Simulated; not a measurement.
# InSmAg2, PBE: a self-consistent calculation at fixed positions

Program: an electronic-structure code (development build), plane waves with its own PAW datasets. The cell is a slab in vacuum. It was generated, and needn't be a real material.

## Input

Lengths are in Å, energies in eV and positions fractional. Keys for the starting density, mixing and convergence are left out.

```yaml
crystal:
  lattice:
    - [4.955261, 0.0, 0.0]
    - [2.479167, -4.285273, 0.0]
    - [0.0, 0.0, 12.210452]
  atoms:
    - { symbol: In, position: [0.195486, 0.218791, 0.211235] }
    - { symbol: Sm, position: [0.53317, 0.553826, 0.036079] }
    - { symbol: Ag, position: [0.537312, 0.550586, 0.288771] }
    - { symbol: Ag, position: [0.868663, 0.884484, 0.124684] }
kpoints:
  mp_grid: { grid: [4, 4, 1], shift: [0.0, 0.5, 0.0] }
magnetization:
  spin_polarized: false
scf:
  occupations: { method: fermi_dirac }
  lower_state_search: "off"
hamiltonian:
  pseudopotentials: { kind: paw }
  xc: pbe
basis:
  ecutwfc: 420
```

## Result

- Free energy: -29017.8425 eV per cell, -7254.4606 eV per atom (its zero depends on the PAW datasets)
- Energy extrapolated to zero smearing: -29017.3679 eV per cell
- Valence electrons: 67
- k-points at the start of the run: 8
- Spin: not polarised

Electrons near each atom are the smooth valence density's integral over a sphere (radii in Å: In 1.40, Sm 1.40, Ag 1.40). The spheres may overlap, only waves up to 11 Å⁻¹ are summed, and the values aren't ionic charges.

| Atom | Electrons |
|---|---|
| In 1 | 11.37 |
| Sm 2 | 13.66 |
| Ag 3 | 17.94 |
| Ag 4 | 18.05 |

Long-wave Fourier components of the smooth valence density, as its integral over the cell times exp(-iG·r), in electrons:

| h k l | d, Å | Re | Im |
|---|---|---|---|
| 0 0 1 | 12.210 | 26.5 | -46.7 |
| 0 0 2 | 6.105 | -12.9 | -20.4 |
| 1 1 0 | 4.290 | 14.7 | -3.41 |
| 1 0 0 | 4.289 | -12.2 | 8.15 |
| 0 1 0 | 4.285 | -11.8 | 9.33 |
| 0 0 3 | 4.070 | 1.82 | 0.38 |
| 1 1 1 | 4.048 | 1.26 | -1.11 |
| 1 1 -1 | 4.048 | 7.28 | 12.8 |
| 1 0 1 | 4.047 | 4.26 | 13.5 |
| 1 0 -1 | 4.047 | -2.04 | 0.66 |
| 0 1 1 | 4.043 | 5.37 | 13.8 |
| 0 1 -1 | 4.043 | -1.71 | 0.72 |
| 1 1 2 | 3.510 | 16.5 | 10.7 |
| 1 1 -2 | 3.510 | -9.43 | 0.92 |

This state isn't known to be the ground state.
